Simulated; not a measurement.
# KF3Co, PBE with spin-orbit coupling: a self-consistent calculation at fixed positions

Program: an electronic-structure code (development build), plane waves with its own PAW datasets. The cell matches entry 2310428 of the Crystallography Open Database, at 1.036 times its volume per atom.

## Input

Lengths are in Å, energies in eV and positions fractional. Keys for the starting density, mixing and convergence are left out.

```yaml
crystal:
  lattice:
    - [4.118846, 0.0, 0.0]
    - [0.0, 4.118846, 0.0]
    - [0.0, 0.0, 4.118846]
  atoms:
    - { symbol: K, position: [0.0, 0.0, 0.0] }
    - { symbol: F, position: [0.0, 0.5, 0.5] }
    - { symbol: F, position: [0.5, 0.0, 0.5] }
    - { symbol: F, position: [0.5, 0.5, 0.0] }
    - { symbol: Co, position: [0.5, 0.5, 0.5], spin: 3, spin_axis: [1.0, 0.0, 0.0] }
kpoints:
  mp_grid: { grid: [5, 5, 5], shift: [0.5, 0.5, 0.5] }
magnetization:
  noncollinear: true
  spin_orbit: true
scf:
  occupations: { method: fermi_dirac }
hamiltonian:
  pseudopotentials: { kind: paw_fr }
  xc: pbe
basis:
  ecutwfc: 420
```

## Result

- Free energy: -9091.8966 eV per cell, -1818.3793 eV per atom (its zero depends on the PAW datasets)
- Energy extrapolated to zero smearing: -9091.8285 eV per cell
- Valence electrons: 47
- k-points at the start of the run: 18
- Spin: spinor wavefunctions
- Total spin moment of the cell: about (3.0, 0.0, 0.0) μB

Electrons near each atom are the smooth valence density's integral over a sphere (radii in Å: K 1.40, F 0.96, Co 1.39). The spheres may overlap, only waves up to 11 Å⁻¹ are summed, and the values aren't ionic charges. The spin moments are the program's own, under a smooth weight round each atom that overlaps its neighbours', so an atom can show some of a neighbour's spin and they needn't add up to the total.

| Atom | Electrons | Spin moment (x, y, z), μB |
|---|---|---|
| K 1 | 7.81 | 0.00, 0.00, 0.00 |
| F 2 | 6.70 | 0.23, 0.00, 0.00 |
| F 3 | 6.70 | 0.23, 0.00, 0.00 |
| F 4 | 6.70 | 0.23, 0.00, 0.00 |
| Co 5 | 16.34 | 2.61, 0.00, 0.00 |

Long-wave Fourier components of the smooth valence density, as its integral over the cell times exp(-iG·r), in electrons:

| h k l | d, Å | Re | Im |
|---|---|---|---|
| 0 0 1 | 4.119 | -13.9 | 0.00 |
| 0 1 0 | 4.119 | -13.9 | 0.00 |
| 1 0 0 | 4.119 | -13.9 | 0.00 |
| 0 1 1 | 2.913 | 11.7 | 0.00 |
| 0 1 -1 | 2.913 | 11.7 | 0.00 |
| 1 0 1 | 2.913 | 11.7 | 0.00 |
| 1 0 -1 | 2.913 | 11.7 | 0.00 |
| 1 1 0 | 2.913 | 11.7 | 0.00 |
| 1 -1 0 | 2.913 | 11.7 | 0.00 |
| 1 1 1 | 2.378 | 7.10 | 0.00 |
| 1 1 -1 | 2.378 | 7.10 | 0.00 |
| 1 -1 1 | 2.378 | 7.10 | 0.00 |
| 1 -1 -1 | 2.378 | 7.10 | 0.00 |
| 0 0 2 | 2.059 | 25.3 | 0.00 |

This state isn't known to be the ground state.
